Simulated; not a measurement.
# Cs2Ag2Cl4, HSE06: a self-consistent calculation at fixed positions

Program: an electronic-structure code (development build), plane waves with its own PAW datasets. The cell is a known structure type with other elements put in, at an estimated volume. It was generated, and needn't be a real material.

## Input

Lengths are in Å, energies in eV and positions fractional. Keys for the starting density, mixing and convergence are left out.

```yaml
crystal:
  lattice:
    - [0.0, 4.44014, 0.0]
    - [9.653112, -2.22007, 0.0]
    - [0.0, 0.0, -5.771203]
  atoms:
    - { symbol: Cs, position: [0.583, 0.166, 0.75] }
    - { symbol: Cs, position: [0.417, 0.834, 0.25] }
    - { symbol: Ag, position: [0.2, 0.4, 0.25] }
    - { symbol: Ag, position: [0.8, 0.6, 0.75] }
    - { symbol: Cl, position: [0.929, 0.858, 0.75] }
    - { symbol: Cl, position: [0.071, 0.142, 0.25] }
    - { symbol: Cl, position: [0.22, 0.44, 0.75] }
    - { symbol: Cl, position: [0.78, 0.56, 0.25] }
kpoints:
  mp_grid: { grid: [3, 1, 2], shift: [0, 0, 0] }
magnetization:
  spin_polarized: false
scf:
  occupations: { method: fermi_dirac }
hamiltonian:
  pseudopotentials: { kind: paw }
  xc: hse06
basis:
  ecutwfc: 420
```

## Result

The hybrid ran on the mesh above. Its free energy and density were then corrected to a 4×2×3 mesh, by adding the change that a PBE run showed between the two meshes.

- Free energy: -30870.1969 eV per cell, -3858.7746 eV per atom (its zero depends on the PAW datasets)
- Valence electrons: 84
- k-points at the start of the run: 4
- Spin: not polarised

Electrons near each atom are the smooth valence density's integral over a sphere (radii in Å: Cs 1.40, Ag 1.40, Cl 1.28). The spheres may overlap, only waves up to 11 Å⁻¹ are summed, and the values aren't ionic charges.

| Atom | Electrons |
|---|---|
| Cs 1 | 6.69 |
| Cs 2 | 6.69 |
| Ag 3 | 17.91 |
| Ag 4 | 17.91 |
| Cl 5 | 6.24 |
| Cl 6 | 6.24 |
| Cl 7 | 6.22 |
| Cl 8 | 6.22 |

Long-wave Fourier components of the smooth valence density, as its integral over the cell times exp(-iG·r), in electrons:

| h k l | d, Å | Re | Im |
|---|---|---|---|
| 0 1 0 | 9.653 | -25.4 | 0.00 |
| 0 1 1 | 4.953 | -13.7 | 0.00 |
| 0 1 -1 | 4.953 | 13.7 | 0.00 |
| 0 2 0 | 4.827 | 9.97 | 0.00 |
| 1 0 0 | 4.327 | 12.0 | 0.00 |
| 1 -1 0 | 4.327 | 12.0 | 0.00 |
| 0 2 1 | 3.702 | 19.6 | 0.00 |
| 0 2 -1 | 3.702 | -19.6 | 0.00 |
| 1 1 0 | 3.655 | -25.9 | 0.00 |
| 1 -2 0 | 3.655 | -25.9 | 0.00 |
| 1 0 1 | 3.462 | -25.6 | 0.00 |
| 1 0 -1 | 3.462 | 25.6 | 0.00 |
| 1 -1 1 | 3.462 | 25.6 | 0.00 |
| 1 -1 -1 | 3.462 | -25.6 | 0.00 |

This state isn't known to be the ground state.
